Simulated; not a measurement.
# SnSi2O6Fe, PBE: a self-consistent calculation at fixed positions

Program: an electronic-structure code (development build), plane waves with its own PAW datasets. The cell is a known structure type with other elements put in, at an estimated volume. It was generated, and needn't be a real material.

## Input

Lengths are in Å, energies in eV and positions fractional. Keys for the starting density, mixing and convergence are left out.

```yaml
crystal:
  lattice:
    - [2.461845, 4.264038, 0.0]
    - [-2.461845, 4.264038, 0.0]
    - [-2.461845, 1.421343, 5.205774]
  atoms:
    - { symbol: Sn, position: [0.5, 0.0, 0.5] }
    - { symbol: Si, position: [0.27, 0.46, 0.81] }
    - { symbol: Si, position: [0.73, 0.54, 0.19] }
    - { symbol: O, position: [0.524, 0.243, 0.735] }
    - { symbol: O, position: [0.233, 0.789, 0.735] }
    - { symbol: O, position: [0.978, 0.498, 0.735] }
    - { symbol: O, position: [0.476, 0.757, 0.265] }
    - { symbol: O, position: [0.767, 0.211, 0.265] }
    - { symbol: O, position: [0.022, 0.502, 0.265] }
    - { symbol: Fe, position: [0.0, 0.0, 0.0] }
kpoints:
  mp_grid: { grid: [5, 5, 4], shift: [0.0, 0.0, 0.5] }
magnetization:
  spin_polarized: false
scf:
  occupations: { method: fermi_dirac, width: 0.0263 }
  lower_state_search: "off"
hamiltonian:
  pseudopotentials: { kind: paw }
  xc: pbe
basis:
  ecutwfc: 420
```

## Result

- Free energy: -15171.4251 eV per cell, -1517.1425 eV per atom (its zero depends on the PAW datasets)
- Energy extrapolated to zero smearing: -15171.4228 eV per cell
- Valence electrons: 74
- k-points at the start of the run: 50
- Spin: not polarised

Electrons near each atom are the smooth valence density's integral over a sphere (radii in Å: Sn 1.40, Si 1.40, O 0.95, Fe 1.40). The spheres may overlap, only waves up to 11 Å⁻¹ are summed, and the values aren't ionic charges.

| Atom | Electrons |
|---|---|
| Sn 1 | 12.28 |
| Si 2 | 9.89 |
| Si 3 | 9.89 |
| O 4 | 6.00 |
| O 5 | 6.00 |
| O 6 | 6.00 |
| O 7 | 6.00 |
| O 8 | 6.00 |
| O 9 | 6.00 |
| Fe 10 | 15.29 |

Long-wave Fourier components of the smooth valence density, as its integral over the cell times exp(-iG·r), in electrons:

| h k l | d, Å | Re | Im |
|---|---|---|---|
| 0 0 1 | 5.206 | 1.44 | 0.00 |
| 1 0 0 | 4.114 | 3.81 | 0.00 |
| 1 1 0 | 4.114 | 3.81 | 0.00 |
| 0 1 1 | 4.114 | 3.81 | 0.00 |
| 1 0 -1 | 3.742 | 11.8 | 0.00 |
| 1 1 1 | 3.742 | 11.8 | 0.00 |
| 0 1 0 | 3.742 | 11.8 | 0.00 |
| 0 1 2 | 2.880 | 26.8 | 0.00 |
| 1 0 1 | 2.880 | 26.8 | 0.00 |
| 1 1 -1 | 2.880 | 26.8 | 0.00 |
| 0 0 2 | 2.603 | -7.83 | 0.00 |
| 1 0 -2 | 2.520 | 2.98 | 0.00 |
| 1 1 2 | 2.520 | 2.98 | 0.00 |
| 0 1 -1 | 2.520 | 2.98 | 0.00 |

This state isn't known to be the ground state.
